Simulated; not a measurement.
# Dy4ZnPbPd4, r2SCAN: a self-consistent calculation at fixed positions

Program: an electronic-structure code (development build), plane waves with its own PAW datasets. The cell is a crystal's, with a point defect. It was generated, and needn't be a real material.

## Input

Lengths are in Å, energies in eV and positions fractional. Keys for the starting density, mixing and convergence are left out.

```yaml
crystal:
  lattice:
    - [7.570405, -0.154961, -0.132481]
    - [-0.154961, 7.643279, 0.140797]
    - [-0.062513, 0.066437, 3.428547]
  atoms:
    - { symbol: Dy, position: [0.171315, 0.674752, 0.502843] }
    - { symbol: Dy, position: [0.322978, 0.166883, 0.492989] }
    - { symbol: Dy, position: [0.830604, 0.340201, 0.486102] }
    - { symbol: Dy, position: [0.673603, 0.822731, 0.499835] }
    - { symbol: Zn, position: [0.000742, 0.005097, 0.025136] }
    - { symbol: Pb, position: [0.498661, 0.496669, 0.982176] }
    - { symbol: Pd, position: [0.366549, 0.87503, 0.992811] }
    - { symbol: Pd, position: [0.121823, 0.370912, 0.000401] }
    - { symbol: Pd, position: [0.623193, 0.120904, 0.995553] }
    - { symbol: Pd, position: [0.878195, 0.62753, 0.986057] }
kpoints:
  mp_grid: { grid: [3, 3, 5], shift: [0.5, 0.0, 0.0] }
magnetization:
  spin_polarized: false
scf:
  occupations: { method: fermi_dirac }
  lower_state_search: standard
hamiltonian:
  pseudopotentials: { kind: paw }
  xc: r2scan
basis:
  ecutwfc: 500
```

## Result

- Free energy: -85650.1536 eV per cell, -8565.0154 eV per atom (its zero depends on the PAW datasets)
- Energy extrapolated to zero smearing: -85649.5690 eV per cell
- Valence electrons: 178
- k-points at the start of the run: 23
- Spin: not polarised

Electrons near each atom are the smooth valence density's integral over a sphere (radii in Å: Dy 1.40, Zn 1.40, Pb 1.40, Pd 1.40). The spheres may overlap, only waves up to 11 Å⁻¹ are summed, and the values aren't ionic charges.

| Atom | Electrons |
|---|---|
| Dy 1 | 18.03 |
| Dy 2 | 18.01 |
| Dy 3 | 18.02 |
| Dy 4 | 17.99 |
| Zn 5 | 11.12 |
| Pb 6 | 12.21 |
| Pd 7 | 17.57 |
| Pd 8 | 17.53 |
| Pd 9 | 17.50 |
| Pd 10 | 17.58 |

Long-wave Fourier components of the smooth valence density, as its integral over the cell times exp(-iG·r), in electrons:

| h k l | d, Å | Re | Im |
|---|---|---|---|
| 0 1 0 | 7.635 | -1.41 | 0.98 |
| 1 0 0 | 7.562 | 0.76 | -1.19 |
| 1 -1 0 | 5.483 | -23.8 | -2.28 |
| 1 1 0 | 5.269 | -25.1 | -2.59 |
| 0 2 0 | 3.817 | -12.7 | 0.10 |
| 2 0 0 | 3.781 | -14.3 | -0.21 |
| 1 -2 0 | 3.463 | 4.33 | 0.63 |
| 2 -1 0 | 3.443 | -4.56 | 0.90 |
| 0 0 1 | 3.425 | 13.9 | -0.01 |
| 1 2 0 | 3.355 | -5.09 | 1.88 |
| 2 1 0 | 3.336 | 2.15 | -3.17 |
| 0 1 1 | 3.169 | -0.67 | -3.55 |
| 1 0 -1 | 3.162 | 0.59 | 1.87 |
| 0 1 -1 | 3.083 | 4.64 | 0.72 |

This state isn't known to be the ground state.
